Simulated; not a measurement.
# K2Cl4Cd2, PBE: a self-consistent calculation at fixed positions

Program: an electronic-structure code (development build), plane waves with its own PAW datasets. The cell is a known structure type with other elements put in, then strained and with its atoms displaced. It was generated, and needn't be a real material.

## Input

Lengths are in Å, energies in eV and positions fractional. Keys for the starting density, mixing and convergence are left out.

```yaml
crystal:
  lattice:
    - [4.23589, -0.027997, -0.051381]
    - [2.179396, -9.522533, -0.185908]
    - [0.066788, -0.094884, -5.553187]
  atoms:
    - { symbol: K, position: [0.569261, 0.830973, 0.745396] }
    - { symbol: K, position: [0.440177, 0.16446, 0.260399] }
    - { symbol: Cl, position: [0.203973, 0.549767, 0.752797] }
    - { symbol: Cl, position: [0.803789, 0.44057, 0.245023] }
    - { symbol: Cd, position: [0.749342, 0.418276, 0.740085] }
    - { symbol: Cd, position: [0.198759, 0.59478, 0.241666] }
    - { symbol: Cl, position: [0.923987, 0.132246, 0.755584] }
    - { symbol: Cl, position: [0.095631, 0.851398, 0.254451] }
kpoints:
  mp_grid: { grid: [5, 2, 3], shift: [0.5, 0.0, 0.0] }
magnetization:
  spin_polarized: false
scf:
  occupations: { method: fermi_dirac }
  lower_state_search: "off"
hamiltonian:
  pseudopotentials: { kind: paw }
  xc: pbe
basis:
  ecutwfc: 420
```

## Result

- Free energy: -23909.8595 eV per cell, -2988.7324 eV per atom (its zero depends on the PAW datasets)
- Energy extrapolated to zero smearing: -23909.8052 eV per cell
- Valence electrons: 86
- k-points at the start of the run: 16
- Spin: not polarised

Electrons near each atom are the smooth valence density's integral over a sphere (radii in Å: K 1.40, Cl 1.28, Cd 1.40). The spheres may overlap, only waves up to 11 Å⁻¹ are summed, and the values aren't ionic charges.

| Atom | Electrons |
|---|---|
| K 1 | 7.79 |
| K 2 | 7.79 |
| Cl 3 | 6.32 |
| Cl 4 | 6.27 |
| Cd 5 | 18.80 |
| Cd 6 | 18.79 |
| Cl 7 | 6.18 |
| Cl 8 | 6.23 |

Long-wave Fourier components of the smooth valence density, as its integral over the cell times exp(-iG·r), in electrons:

| h k l | d, Å | Re | Im |
|---|---|---|---|
| 0 1 0 | 9.504 | -28.1 | 1.47 |
| 0 0 1 | 5.550 | -0.53 | 0.03 |
| 0 1 1 | 4.864 | 10.4 | 0.40 |
| 0 2 0 | 4.752 | 14.3 | -1.15 |
| 0 1 -1 | 4.724 | -11.0 | 1.42 |
| 1 1 0 | 4.144 | 11.8 | 1.52 |
| 1 0 0 | 4.122 | 4.95 | 0.57 |
| 0 2 1 | 3.671 | -22.3 | 1.58 |
| 0 2 -1 | 3.551 | 22.7 | -4.64 |
| 1 2 0 | 3.541 | -22.8 | -1.92 |
| 1 -1 0 | 3.501 | -24.1 | -3.68 |
| 1 1 1 | 3.370 | 27.9 | 4.29 |
| 1 0 1 | 3.335 | -28.0 | -5.75 |
| 1 0 -1 | 3.284 | 29.4 | 3.00 |

This state isn't known to be the ground state.
